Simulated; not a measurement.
# Li6Tm2Sr4, PBE: a self-consistent calculation at fixed positions

Program: an electronic-structure code (development build), plane waves with its own PAW datasets. The cell is a known structure type with other elements put in, at an estimated volume. It was generated, and needn't be a real material.

## Input

Lengths are in Å, energies in eV and positions fractional. Keys for the starting density, mixing and convergence are left out.

```yaml
crystal:
  lattice:
    - [0.0, 8.05136407, 0.0]
    - [4.64846316, 0.0, 0.0]
    - [0.0, 0.0, 7.37614517]
  atoms:
    - { symbol: Li, position: [0.33335, 0.99995, 0.648] }
    - { symbol: Li, position: [0.83335, 0.49995, 0.648] }
    - { symbol: Li, position: [0.16665, 0.50005, 0.352] }
    - { symbol: Li, position: [0.66665, 5.0e-05, 0.352] }
    - { symbol: Li, position: [0.0, 0.0, 0.5] }
    - { symbol: Li, position: [0.5, 0.5, 0.5] }
    - { symbol: Tm, position: [0.0, 0.0, 0.0], spin: 2.0 }
    - { symbol: Tm, position: [0.5, 0.5, 0.0], spin: -2.0 }
    - { symbol: Sr, position: [0.33335, 0.99995, 0.24792] }
    - { symbol: Sr, position: [0.83335, 0.49995, 0.24792] }
    - { symbol: Sr, position: [0.16665, 0.50005, 0.75208] }
    - { symbol: Sr, position: [0.66665, 5.0e-05, 0.75208] }
kpoints:
  mp_grid: { grid: [3, 4, 3], shift: [0.0, 0.0, 0.0] }
magnetization:
  spin_polarized: true
scf:
  occupations: { method: cold, width: 0.1889 }
hamiltonian:
  pseudopotentials: { kind: paw }
  xc: pbe
basis:
  ecutwfc: 420
```

## Result

- Free energy: -41221.7102 eV per cell, -3435.1425 eV per atom (its zero depends on the PAW datasets)
- Energy extrapolated to zero smearing: -41221.7122 eV per cell
- Valence electrons: 104
- k-points at the start of the run: 19
- Spin: collinear
- Total spin moment of the cell: about 0.0 μB

Electrons near each atom are the smooth valence density's integral over a sphere (radii in Å: Li 1.40, Tm 1.40, Sr 1.40). The spheres may overlap, only waves up to 11 Å⁻¹ are summed, and the values aren't ionic charges. The spin moments are the program's own, from other spheres that don't overlap.

| Atom | Electrons | Spin moment, μB |
|---|---|---|
| Li 1 | 2.79 | 0.00 |
| Li 2 | 2.79 | 0.00 |
| Li 3 | 2.79 | 0.00 |
| Li 4 | 2.79 | 0.00 |
| Li 5 | 2.75 | 0.00 |
| Li 6 | 2.75 | 0.00 |
| Tm 7 | 20.89 | 1.24 |
| Tm 8 | 20.89 | -1.24 |
| Sr 9 | 8.20 | 0.00 |
| Sr 10 | 8.20 | 0.00 |
| Sr 11 | 8.20 | 0.00 |
| Sr 12 | 8.20 | 0.00 |

Long-wave Fourier components of the smooth valence density, as its integral over the cell times exp(-iG·r), in electrons:

| h k l | d, Å | Re | Im |
|---|---|---|---|
| 0 0 1 | 7.376 | 31.1 | 0.00 |
| 1 1 0 | 4.026 | 24.0 | 0.00 |
| 1 -1 0 | 4.026 | 24.0 | 0.00 |
| 2 0 0 | 4.026 | 24.0 | 0.00 |
| 0 0 2 | 3.688 | 14.0 | 0.00 |
| 1 1 1 | 3.534 | 19.1 | 0.00 |
| 1 1 -1 | 3.534 | 45.4 | 0.00 |
| 1 -1 1 | 3.534 | 19.1 | 0.00 |
| 1 -1 -1 | 3.534 | 45.4 | 0.00 |
| 2 0 1 | 3.534 | 45.5 | 0.00 |
| 2 0 -1 | 3.534 | 19.1 | 0.00 |
| 1 1 2 | 2.719 | 36.3 | 0.00 |
| 1 1 -2 | 2.719 | 47.9 | 0.00 |
| 1 -1 2 | 2.719 | 36.3 | 0.00 |

This state isn't known to be the ground state. An open f shell has many self-consistent states, and a run often ends in a higher one.
